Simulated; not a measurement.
# YSbRh, a composed functional: a self-consistent calculation at fixed positions

Program: an electronic-structure code (development build), plane waves with its own PAW datasets. The cell is a known structure type with other elements put in, at an estimated volume. It was generated, and needn't be a real material.

## Input

Lengths are in Å, energies in eV and positions fractional. Keys for the starting density, mixing and convergence are left out.

```yaml
crystal:
  lattice:
    - [0.0, 3.180781, 3.180781]
    - [3.180781, 0.0, 3.180781]
    - [3.180781, 3.180781, 0.0]
  atoms:
    - { symbol: "Y", position: [0.5, 0.5, 0.5] }
    - { symbol: Sb, position: [0.0, 0.0, 0.0] }
    - { symbol: Rh, position: [0.25, 0.25, 0.25] }
kpoints:
  mp_grid: { grid: [5, 5, 5], shift: [0.0, 0.0, 0.0] }
magnetization:
  spin_polarized: false
scf:
  occupations: { method: fermi_dirac }
  lower_state_search: "off"
hamiltonian:
  pseudopotentials: { kind: paw }
  xc: { exchange: r2scan, correlation: pbesol }
basis:
  ecutwfc: 500
```

## Result

- Free energy: -16801.2642 eV per cell, -5600.4214 eV per atom (its zero depends on the PAW datasets)
- Energy extrapolated to zero smearing: -16801.2236 eV per cell
- Valence electrons: 43
- k-points at the start of the run: 10
- Spin: not polarised

Electrons near each atom are the smooth valence density's integral over a sphere (radii in Å: Y 1.40, Sb 1.40, Rh 1.40). The spheres may overlap, only waves up to 11 Å⁻¹ are summed, and the values aren't ionic charges.

| Atom | Electrons |
|---|---|
| Y 1 | 9.06 |
| Sb 2 | 13.33 |
| Rh 3 | 16.58 |

Long-wave Fourier components of the smooth valence density, as the integral over the cell of the density times exp(-iG·r), in electrons:

| h k l | d, Å | Re | Im |
|---|---|---|---|
| 0 0 1 | 3.673 | 3.88 | -12.5 |
| 0 1 0 | 3.673 | 3.88 | -12.5 |
| 1 0 0 | 3.673 | 3.88 | -12.5 |
| 1 1 1 | 3.673 | 3.88 | 12.5 |
| 0 1 1 | 3.181 | 3.62 | 0.00 |
| 1 0 1 | 3.181 | 3.62 | 0.00 |
| 1 1 0 | 3.181 | 3.62 | 0.00 |
| 0 1 -1 | 2.249 | 18.1 | 0.00 |
| 1 0 -1 | 2.249 | 18.1 | 0.00 |
| 1 1 2 | 2.249 | 18.1 | 0.00 |
| 1 -1 0 | 2.249 | 18.1 | 0.00 |
| 1 2 1 | 2.249 | 18.1 | 0.00 |
| 2 1 1 | 2.249 | 18.1 | 0.00 |
| 0 1 2 | 1.918 | 2.93 | 6.17 |

This state isn't known to be the ground state.
